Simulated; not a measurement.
# F6O2Au, a composed functional: a self-consistent calculation at fixed positions

Program: an electronic-structure code (development build), plane waves with its own PAW datasets. The cell is a crystal's, with a point defect. It was generated, and needn't be a real material.

## Input

Lengths are in Å, energies in eV and positions fractional. Keys for the starting density, mixing and convergence are left out.

```yaml
crystal:
  lattice:
    - [5.016262, -0.002705, -0.017137]
    - [-1.057044, 4.977126, 0.006132]
    - [-0.077787, -1.042079, 4.982995]
  atoms:
    - { symbol: F, position: [0.099152, 0.79064, 0.673215] }
    - { symbol: F, position: [0.929845, 0.243226, 0.319628] }
    - { symbol: F, position: [0.312221, 0.968536, 0.224798] }
    - { symbol: O, position: [0.700944, 0.049326, 0.807869] }
    - { symbol: Au, position: [0.997176, 0.005435, 0.988578] }
    - { symbol: F, position: [0.545076, 0.4423, 0.572418] }
    - { symbol: O, position: [0.458661, 0.572754, 0.4475] }
    - { symbol: F, position: [0.219878, 0.319228, 0.921668] }
    - { symbol: F, position: [0.78018, 0.683979, 0.095265] }
kpoints:
  mp_grid: { grid: [4, 4, 4], shift: [0.5, 0.5, 0.5] }
magnetization:
  spin_polarized: false
scf:
  occupations: { method: gaussian, width: 0.0614 }
  lower_state_search: "off"
hamiltonian:
  pseudopotentials: { kind: paw }
  xc:
    exchange: { pbe: { weight: 1.0, kappa: 1.006, mu: 0.143 } }
    correlation: pbe
basis:
  ecutwfc: 420
```

## Result

- Free energy: -18937.0015 eV per cell, -2104.1113 eV per atom (its zero depends on the PAW datasets)
- Energy extrapolated to zero smearing: -18936.9807 eV per cell
- Valence electrons: 73
- k-points at the start of the run: 32
- Spin: not polarised

Electrons near each atom are the smooth valence density's integral over a sphere (radii in Å: F 0.96, O 0.95, Au 1.40). The spheres may overlap, only waves up to 11 Å⁻¹ are summed, and the values aren't ionic charges.

| Atom | Electrons |
|---|---|
| F 1 | 6.64 |
| F 2 | 6.61 |
| F 3 | 6.58 |
| O 4 | 5.43 |
| Au 5 | 18.84 |
| F 6 | 7.17 |
| O 7 | 6.11 |
| F 8 | 6.68 |
| F 9 | 6.62 |

Long-wave Fourier components of the smooth valence density, as its integral over the cell times exp(-iG·r), in electrons:

| h k l | d, Å | Re | Im |
|---|---|---|---|
| 0 0 1 | 4.983 | 12.9 | -0.02 |
| 1 0 0 | 4.897 | 13.6 | -1.21 |
| 0 1 0 | 4.872 | 12.7 | -0.90 |
| 0 1 -1 | 3.905 | 20.5 | -1.20 |
| 1 -1 0 | 3.901 | 20.8 | -0.57 |
| 1 0 -1 | 3.606 | 17.8 | 0.74 |
| 1 0 1 | 3.389 | 18.3 | 1.07 |
| 1 -1 1 | 3.258 | 13.6 | 3.93 |
| 0 1 1 | 3.175 | 16.8 | -1.49 |
| 1 1 0 | 3.132 | 16.1 | -2.87 |
| 1 -1 -1 | 2.914 | 12.0 | -0.19 |
| 1 1 -1 | 2.883 | 8.69 | -3.12 |
| 0 0 2 | 2.492 | 6.18 | 0.20 |
| 1 1 1 | 2.468 | -24.8 | 5.42 |

This state isn't known to be the ground state.
